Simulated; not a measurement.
# As2Na6, PBE: a self-consistent calculation at fixed positions

Program: an electronic-structure code (development build), plane waves with its own PAW datasets. The cell is a known structure type with other elements put in, then strained and with its atoms displaced. It was generated, and needn't be a real material.

## Input

Lengths are in Å, energies in eV and positions fractional. Keys for the starting density, mixing and convergence are left out.

```yaml
crystal:
  lattice:
    - [4.928159, -0.055634, 0.065351]
    - [-2.51226, 4.178697, 0.014065]
    - [0.115535, 0.095417, 8.795167]
  atoms:
    - { symbol: As, position: [0.333675, 0.672564, 0.259312] }
    - { symbol: As, position: [0.716211, 0.37829, 0.745761] }
    - { symbol: Na, position: [0.012935, 0.010986, 0.26939] }
    - { symbol: Na, position: [0.991162, 0.005372, 0.738006] }
    - { symbol: Na, position: [0.312091, 0.648758, 0.593704] }
    - { symbol: Na, position: [0.669404, 0.337451, 0.077915] }
    - { symbol: Na, position: [0.338007, 0.6504, 0.916374] }
    - { symbol: Na, position: [0.673443, 0.337136, 0.406042] }
kpoints:
  mp_grid: { grid: [4, 4, 2], shift: [0.0, 0.0, 0.0] }
magnetization:
  spin_polarized: false
scf:
  occupations: { method: fermi_dirac }
  lower_state_search: "off"
hamiltonian:
  pseudopotentials: { kind: paw }
  xc: pbe
basis:
  ecutwfc: 420
```

## Result

- Free energy: -18633.5994 eV per cell, -2329.1999 eV per atom (its zero depends on the PAW datasets)
- Energy extrapolated to zero smearing: -18633.5921 eV per cell
- Valence electrons: 84
- k-points at the start of the run: 20
- Spin: not polarised

Electrons near each atom are the smooth valence density's integral over a sphere (radii in Å: As 1.40, Na 1.40). The spheres may overlap, only waves up to 11 Å⁻¹ are summed, and the values aren't ionic charges.

| Atom | Electrons |
|---|---|
| As 1 | 14.06 |
| As 2 | 14.08 |
| Na 3 | 8.41 |
| Na 4 | 8.44 |
| Na 5 | 8.36 |
| Na 6 | 8.31 |
| Na 7 | 8.31 |
| Na 8 | 8.34 |

Long-wave Fourier components of the smooth valence density, as the integral over the cell of the density times exp(-iG·r), in electrons:

| h k l | d, Å | Re | Im |
|---|---|---|---|
| 0 0 1 | 8.791 | -2.18 | 0.31 |
| 0 0 2 | 4.396 | -26.0 | 1.78 |
| 1 -1 0 | 4.280 | -12.4 | 0.92 |
| 1 0 0 | 4.193 | -7.70 | 1.10 |
| 0 1 0 | 4.149 | -16.2 | 0.91 |
| 1 -1 1 | 3.866 | 5.80 | 0.21 |
| 1 0 1 | 3.836 | -11.5 | 4.36 |
| 1 -1 -1 | 3.831 | -6.15 | -0.46 |
| 0 1 1 | 3.785 | 4.41 | -3.96 |
| 1 0 -1 | 3.735 | 6.67 | -2.67 |
| 0 1 -1 | 3.720 | -6.63 | 3.15 |
| 1 0 2 | 3.087 | -11.3 | -1.47 |
| 1 -1 2 | 3.084 | -9.17 | 0.20 |
| 0 1 2 | 3.052 | -8.36 | -1.42 |

This state isn't known to be the ground state.
